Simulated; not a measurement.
# O4Hg2In2, PBE: a self-consistent calculation at fixed positions

Program: an electronic-structure code (development build), plane waves with its own PAW datasets. The cell is a known structure type with other elements put in, then strained and with its atoms displaced. It was generated, and needn't be a real material.

## Input

Lengths are in Å, energies in eV and positions fractional. Keys for the starting density, mixing and convergence are left out.

```yaml
crystal:
  lattice:
    - [1.741727, 2.998352, -0.033523]
    - [-1.814879, 3.040586, -0.006449]
    - [-0.101683, -0.086673, 13.383839]
  atoms:
    - { symbol: O, position: [0.382847, 0.293134, 0.097279] }
    - { symbol: O, position: [0.71956, 0.615625, 0.588916] }
    - { symbol: O, position: [0.273368, 0.360855, 0.42299] }
    - { symbol: O, position: [0.655136, 0.671914, 0.92378] }
    - { symbol: Hg, position: [0.317893, 0.327635, 0.254757] }
    - { symbol: Hg, position: [0.632289, 0.697966, 0.760247] }
    - { symbol: In, position: [0.04226, 0.991094, 0.995705] }
    - { symbol: In, position: [0.001328, 0.986186, 0.499168] }
kpoints:
  mp_grid: { grid: [6, 6, 2], shift: [0.5, 0.5, 0.5] }
magnetization:
  spin_polarized: false
scf:
  occupations: { method: fermi_dirac }
  lower_state_search: "off"
hamiltonian:
  pseudopotentials: { kind: paw }
  xc: pbe
basis:
  ecutwfc: 420
```

## Result

- Free energy: -41088.9290 eV per cell, -5136.1161 eV per atom (its zero depends on the PAW datasets)
- Energy extrapolated to zero smearing: -41088.8858 eV per cell
- Valence electrons: 90
- k-points at the start of the run: 36
- Spin: not polarised

Electrons near each atom are the smooth valence density's integral over a sphere (radii in Å: O 0.95, Hg 1.40, In 1.40). The spheres may overlap, only waves up to 11 Å⁻¹ are summed, and the values aren't ionic charges.

| Atom | Electrons |
|---|---|
| O 1 | 5.53 |
| O 2 | 5.51 |
| O 3 | 5.57 |
| O 4 | 5.61 |
| Hg 5 | 18.51 |
| Hg 6 | 18.48 |
| In 7 | 11.32 |
| In 8 | 11.33 |

Long-wave Fourier components of the smooth valence density, as its integral over the cell times exp(-iG·r), in electrons:

| h k l | d, Å | Re | Im |
|---|---|---|---|
| 0 0 1 | 13.382 | 0.49 | -0.03 |
| 0 0 2 | 6.691 | -2.13 | 2.88 |
| 0 0 3 | 4.461 | -2.39 | 0.95 |
| 0 0 4 | 3.345 | 32.9 | -1.97 |
| 0 1 0 | 3.096 | -4.50 | 1.10 |
| 1 0 0 | 3.032 | -6.21 | -3.50 |
| 0 1 1 | 3.021 | -27.9 | 2.68 |
| 1 1 0 | 3.019 | -8.21 | -2.51 |
| 0 1 -1 | 3.013 | 32.8 | 0.09 |
| 1 0 -1 | 2.970 | 23.8 | 2.55 |
| 1 1 -1 | 2.953 | -27.4 | -5.15 |
| 1 0 1 | 2.944 | -32.1 | -2.37 |
| 1 1 1 | 2.936 | 28.8 | -0.97 |
| 0 1 2 | 2.817 | 16.4 | 0.15 |

This state isn't known to be the ground state.
